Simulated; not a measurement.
# YSn3, a composed functional: a self-consistent calculation at fixed positions

Program: an electronic-structure code (development build), plane waves with its own PAW datasets. The cell is a known structure type with other elements put in, at an estimated volume, with no exact symmetry. It was generated, and needn't be a real material.

## Input

Lengths are in Å, energies in eV and positions fractional. Keys for the starting density, mixing and convergence are left out.

```yaml
crystal:
  lattice:
    - [4.55299465, -0.04759303, 0.006439]
    - [-0.04759303, 4.58469928, 0.05003892]
    - [0.006439, 0.05003892, 4.65557275]
  atoms:
    - { symbol: "Y", position: [0.942762, 0.91615, 0.990584] }
    - { symbol: Sn, position: [0.983716, 0.489619, 0.403781] }
    - { symbol: Sn, position: [0.410323, 0.911781, 0.492487] }
    - { symbol: Sn, position: [0.498528, 0.575208, 0.036359] }
kpoints:
  mp_grid: { grid: [4, 4, 4], shift: [0.5, 0.0, 0.5] }
magnetization:
  spin_polarized: false
scf:
  occupations: { method: fermi_dirac, width: 0.0687 }
  lower_state_search: "off"
hamiltonian:
  pseudopotentials: { kind: paw }
  xc: { exchange: { slater: 0.82, b88: 0.18 }, correlation: lda }
basis:
  ecutwfc: 420
```

## Result

- Free energy: -21531.6998 eV per cell, -5382.9249 eV per atom (its zero depends on the PAW datasets)
- Energy extrapolated to zero smearing: -21531.6797 eV per cell
- Valence electrons: 53
- k-points at the start of the run: 32
- Spin: not polarised

Electrons near each atom are the smooth valence density's integral over a sphere (radii in Å: Y 1.40, Sn 1.40). The spheres may overlap, only waves up to 11 Å⁻¹ are summed, and the values aren't ionic charges.

| Atom | Electrons |
|---|---|
| Y 1 | 9.18 |
| Sn 2 | 12.49 |
| Sn 3 | 12.46 |
| Sn 4 | 12.62 |

Long-wave Fourier components of the smooth valence density, as its integral over the cell times exp(-iG·r), in electrons:

| h k l | d, Å | Re | Im |
|---|---|---|---|
| 0 0 1 | 4.655 | -1.49 | -8.71 |
| 0 1 0 | 4.583 | -4.62 | 13.8 |
| 1 0 0 | 4.552 | -2.01 | -2.05 |
| 0 1 1 | 3.302 | -2.26 | 9.49 |
| 1 -1 0 | 3.264 | -4.07 | 2.63 |
| 1 0 1 | 3.260 | -2.79 | 3.53 |
| 1 0 -1 | 3.249 | -3.12 | 8.20 |
| 0 1 -1 | 3.231 | -3.61 | -3.87 |
| 1 1 0 | 3.197 | -1.13 | -8.65 |
| 1 -1 -1 | 2.689 | 23.7 | -0.48 |
| 1 1 1 | 2.657 | 16.3 | 10.8 |
| 1 -1 1 | 2.656 | 24.6 | 6.06 |
| 1 1 -1 | 2.614 | 19.7 | 4.79 |
| 0 0 2 | 2.327 | 17.8 | 4.08 |

This state isn't known to be the ground state.
